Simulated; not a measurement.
# Ta2I8, PBE: a self-consistent calculation at fixed positions

Program: an electronic-structure code (development build), plane waves with its own PAW datasets. The cell is a known structure type with other elements put in, at an estimated volume. It was generated, and needn't be a real material.

## Input

Lengths are in Å, energies in eV and positions fractional. Keys for the starting density, mixing and convergence are left out.

```yaml
crystal:
  lattice:
    - [0.0, 7.82173, 0.0]
    - [4.492662, -3.910865, 5.094411]
    - [4.886205, 3.910865, -5.094411]
  atoms:
    - { symbol: Ta, position: [0.2168, 0.0, 0.0] }
    - { symbol: Ta, position: [0.7832, 0.0, 0.0] }
    - { symbol: I, position: [0.2175, 0.2574, 0.8224] }
    - { symbol: I, position: [0.7825, 0.7426, 0.1776] }
    - { symbol: I, position: [0.29182, 0.74746, 0.69362] }
    - { symbol: I, position: [0.23798, 0.25254, 0.30638] }
    - { symbol: I, position: [0.70818, 0.25254, 0.30638] }
    - { symbol: I, position: [0.76202, 0.74746, 0.69362] }
    - { symbol: I, position: [0.6951, 0.2212, 0.831] }
    - { symbol: I, position: [0.3049, 0.7788, 0.169] }
kpoints:
  mp_grid: { grid: [3, 3, 3], shift: [0.0, 0.0, 0.5] }
magnetization:
  spin_polarized: false
scf:
  occupations: { method: fermi_dirac, width: 0.0377 }
  lower_state_search: "off"
hamiltonian:
  pseudopotentials: { kind: paw }
  xc: pbe
basis:
  ecutwfc: 420
```

## Result

- Free energy: -79971.7734 eV per cell, -7997.1773 eV per atom (its zero depends on the PAW datasets)
- Energy extrapolated to zero smearing: -79971.7734 eV per cell
- Valence electrons: 162
- k-points at the start of the run: 10
- Spin: not polarised

Electrons near each atom are the smooth valence density's integral over a sphere (radii in Å: Ta 1.40, I 1.40). The spheres may overlap, only waves up to 11 Å⁻¹ are summed, and the values aren't ionic charges.

| Atom | Electrons |
|---|---|
| Ta 1 | 10.98 |
| Ta 2 | 10.98 |
| I 3 | 15.11 |
| I 4 | 15.11 |
| I 5 | 15.12 |
| I 6 | 15.12 |
| I 7 | 15.12 |
| I 8 | 15.12 |
| I 9 | 15.09 |
| I 10 | 15.09 |

Long-wave Fourier components of the smooth valence density, as the integral over the cell of the density times exp(-iG·r), in electrons:

| h k l | d, Å | Re | Im |
|---|---|---|---|
| 0 0 1 | 7.034 | 29.4 | 0.00 |
| 0 1 0 | 6.769 | 25.2 | 0.00 |
| 1 0 0 | 6.204 | -4.97 | 0.00 |
| 1 -1 1 | 6.204 | -4.97 | 0.00 |
| 1 0 1 | 6.005 | 4.72 | 0.00 |
| 1 -1 0 | 6.005 | 4.72 | 0.00 |
| 0 1 -1 | 5.094 | 25.2 | 0.00 |
| 0 1 1 | 4.686 | 17.3 | 0.00 |
| 1 0 -1 | 3.933 | 2.57 | 0.00 |
| 1 -1 2 | 3.933 | 2.57 | 0.00 |
| 2 -1 1 | 3.911 | -14.2 | 0.00 |
| 1 1 0 | 3.838 | -0.16 | 0.00 |
| 1 -2 1 | 3.838 | -0.16 | 0.00 |
| 1 0 2 | 3.782 | 7.80 | 0.00 |

This state isn't known to be the ground state.
